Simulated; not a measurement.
# Ba2O6MnW, a composed functional: a self-consistent calculation at fixed positions

Program: an electronic-structure code (development build), plane waves with its own PAW datasets. The cell is strained, with displaced atoms. It was generated, and needn't be a real material.

## Input

Lengths are in Å, energies in eV and positions fractional. Keys for the starting density, mixing and convergence are left out.

```yaml
crystal:
  lattice:
    - [-0.095604, 4.158811, 4.15928]
    - [4.064782, -0.041376, 4.105052]
    - [4.094225, 4.134025, -0.070818]
  atoms:
    - { symbol: Ba, position: [0.236557, 0.259644, 0.254541] }
    - { symbol: Ba, position: [0.766284, 0.773201, 0.724439] }
    - { symbol: O, position: [0.737842, 0.261767, 0.247902] }
    - { symbol: O, position: [0.240718, 0.747485, 0.243714] }
    - { symbol: O, position: [0.261725, 0.753583, 0.747143] }
    - { symbol: O, position: [0.737625, 0.275556, 0.726758] }
    - { symbol: O, position: [0.232379, 0.261953, 0.77057] }
    - { symbol: O, position: [0.763423, 0.716453, 0.254102] }
    - { symbol: Mn, position: [0.984421, 0.005611, 0.983054] }
    - { symbol: W, position: [0.485994, 0.480325, 0.500284] }
kpoints:
  mp_grid: { grid: [4, 4, 4], shift: [0.0, 0.5, 0.5] }
magnetization:
  spin_polarized: false
scf:
  occupations: { method: fermi_dirac }
  lower_state_search: "off"
hamiltonian:
  pseudopotentials: { kind: paw }
  xc:
    exchange: { pbe: { weight: 1.0, kappa: 1.171, mu: 0.2532 } }
    correlation: pbe
basis:
  ecutwfc: 420
```

## Result

- Free energy: -29772.2242 eV per cell, -2977.2224 eV per atom (its zero depends on the PAW datasets)
- Energy extrapolated to zero smearing: -29772.1230 eV per cell
- Valence electrons: 85
- k-points at the start of the run: 32
- Spin: not polarised

Electrons near each atom are the smooth valence density's integral over a sphere (radii in Å: Ba 1.40, O 0.95, Mn 1.40, W 1.40). The spheres may overlap, only waves up to 11 Å⁻¹ are summed, and the values aren't ionic charges.

| Atom | Electrons |
|---|---|
| Ba 1 | 7.39 |
| Ba 2 | 7.39 |
| O 3 | 5.69 |
| O 4 | 5.63 |
| O 5 | 5.63 |
| O 6 | 5.68 |
| O 7 | 5.67 |
| O 8 | 5.63 |
| Mn 9 | 14.48 |
| W 10 | 12.64 |

Long-wave Fourier components of the smooth valence density, as the integral over the cell of the density times exp(-iG·r), in electrons:

| h k l | d, Å | Re | Im |
|---|---|---|---|
| 1 0 0 | 4.864 | 3.59 | 0.32 |
| 0 0 1 | 4.825 | 1.00 | 1.15 |
| 0 1 0 | 4.779 | 0.14 | -1.67 |
| 1 1 1 | 4.716 | 1.61 | 0.11 |
| 1 0 1 | 4.167 | 20.9 | 0.46 |
| 1 1 0 | 4.166 | 21.0 | 2.59 |
| 0 1 1 | 4.125 | 20.7 | 2.89 |
| 1 0 -1 | 2.977 | 15.1 | -0.85 |
| 1 -1 0 | 2.955 | 14.8 | -0.44 |
| 0 1 -1 | 2.953 | 14.9 | -2.09 |
| 2 1 1 | 2.940 | 14.1 | 2.59 |
| 1 1 2 | 2.908 | 14.1 | 2.24 |
| 1 2 1 | 2.888 | 14.2 | 2.90 |
| 2 1 0 | 2.532 | 1.64 | -0.09 |

This state isn't known to be the ground state. Spin polarisation was switched off, and a magnetic state may lie much lower.
